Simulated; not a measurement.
# Ni3N2Li6, PBE: a self-consistent calculation at fixed positions

Program: an electronic-structure code (development build), plane waves with its own PAW datasets. The system is an isolated atom, molecule or cluster in a periodic box.

## Input

Lengths are in Å, energies in eV and positions fractional. Keys for the starting density, mixing and convergence are left out.

```yaml
crystal:
  lattice:
    - [16.873917, 0.0, 0.0]
    - [0.0, 16.873917, 0.0]
    - [0.0, 0.0, 16.873917]
  atoms:
    - { symbol: Ni, position: [0.5, 0.5, 0.301236002], spin: 2 }
    - { symbol: "N", position: [0.5, 0.5, 0.400618001] }
    - { symbol: Ni, position: [0.5, 0.5, 0.5], spin: 2 }
    - { symbol: "N", position: [0.5, 0.5, 0.599381999] }
    - { symbol: Ni, position: [0.5, 0.5, 0.698763998], spin: 2 }
    - { symbol: Li, position: [0.394487317, 0.439094471, 0.400618001] }
    - { symbol: Li, position: [0.394487317, 0.439094471, 0.599381999] }
    - { symbol: Li, position: [0.605491583, 0.439094471, 0.400618001] }
    - { symbol: Li, position: [0.605491583, 0.439094471, 0.599381999] }
    - { symbol: Li, position: [0.49998945, 0.621829331, 0.400618001] }
    - { symbol: Li, position: [0.49998945, 0.621829331, 0.599381999] }
kpoints:
  mp_grid: { grid: [1, 1, 1], shift: [0.0, 0.0, 0.0] }
magnetization:
  spin_polarized: true
scf:
  occupations: { method: gaussian, width: 0.018 }
hamiltonian:
  pseudopotentials: { kind: paw }
  xc: pbe
basis:
  ecutwfc: 420
```

## Result

- Free energy: -19508.8858 eV per cell, -1773.5351 eV per atom (its zero depends on the PAW datasets)
- Energy extrapolated to zero smearing: -19508.8858 eV per cell
- Valence electrons: 82
- k-points at the start of the run: 1 (the crystal's symmetry wasn't imposed)
- Spin: collinear
- Total spin moment of the cell: about 2.0 μB

Electrons near each atom are the smooth valence density's integral over a sphere (radii in Å: Ni 1.38, N 1.02, Li 1.40). The spheres may overlap, only waves up to 11 Å⁻¹ are summed, and the values aren't ionic charges. The spin moments are the program's own, from other spheres that don't overlap.

| Atom | Electrons | Spin moment, μB |
|---|---|---|
| Ni 1 | 17.88 | 0.38 |
| N 2 | 5.13 | 0.15 |
| Ni 3 | 18.84 | 0.61 |
| N 4 | 5.13 | 0.15 |
| Ni 5 | 17.88 | 0.38 |
| Li 6 | 2.60 | -0.01 |
| Li 7 | 2.60 | -0.01 |
| Li 8 | 2.60 | 0.01 |
| Li 9 | 2.60 | 0.01 |
| Li 10 | 2.60 | -0.01 |
| Li 11 | 2.60 | -0.01 |

Long-wave Fourier components of the smooth valence density, as its integral over the cell times exp(-iG·r), in electrons:

| h k l | d, Å | Re | Im |
|---|---|---|---|
| 0 0 1 | 16.874 | -51.2 | 0.00 |
| 0 1 0 | 16.874 | -78.5 | -0.29 |
| 1 0 0 | 16.874 | -78.5 | 0.01 |
| 0 1 1 | 11.932 | 48.6 | 0.24 |
| 0 1 -1 | 11.932 | 48.6 | 0.24 |
| 1 0 1 | 11.932 | 48.6 | -0.01 |
| 1 0 -1 | 11.932 | 48.6 | -0.01 |
| 1 1 0 | 11.932 | 75.4 | -0.53 |
| 1 -1 0 | 11.932 | 75.3 | 0.51 |
| 1 1 1 | 9.742 | -46.3 | 0.43 |
| 1 1 -1 | 9.742 | -46.3 | 0.43 |
| 1 -1 1 | 9.742 | -46.3 | -0.41 |
| 1 -1 -1 | 9.742 | -46.3 | -0.41 |
| 0 0 2 | 8.437 | -2.25 | 0.00 |

This state isn't known to be the ground state.
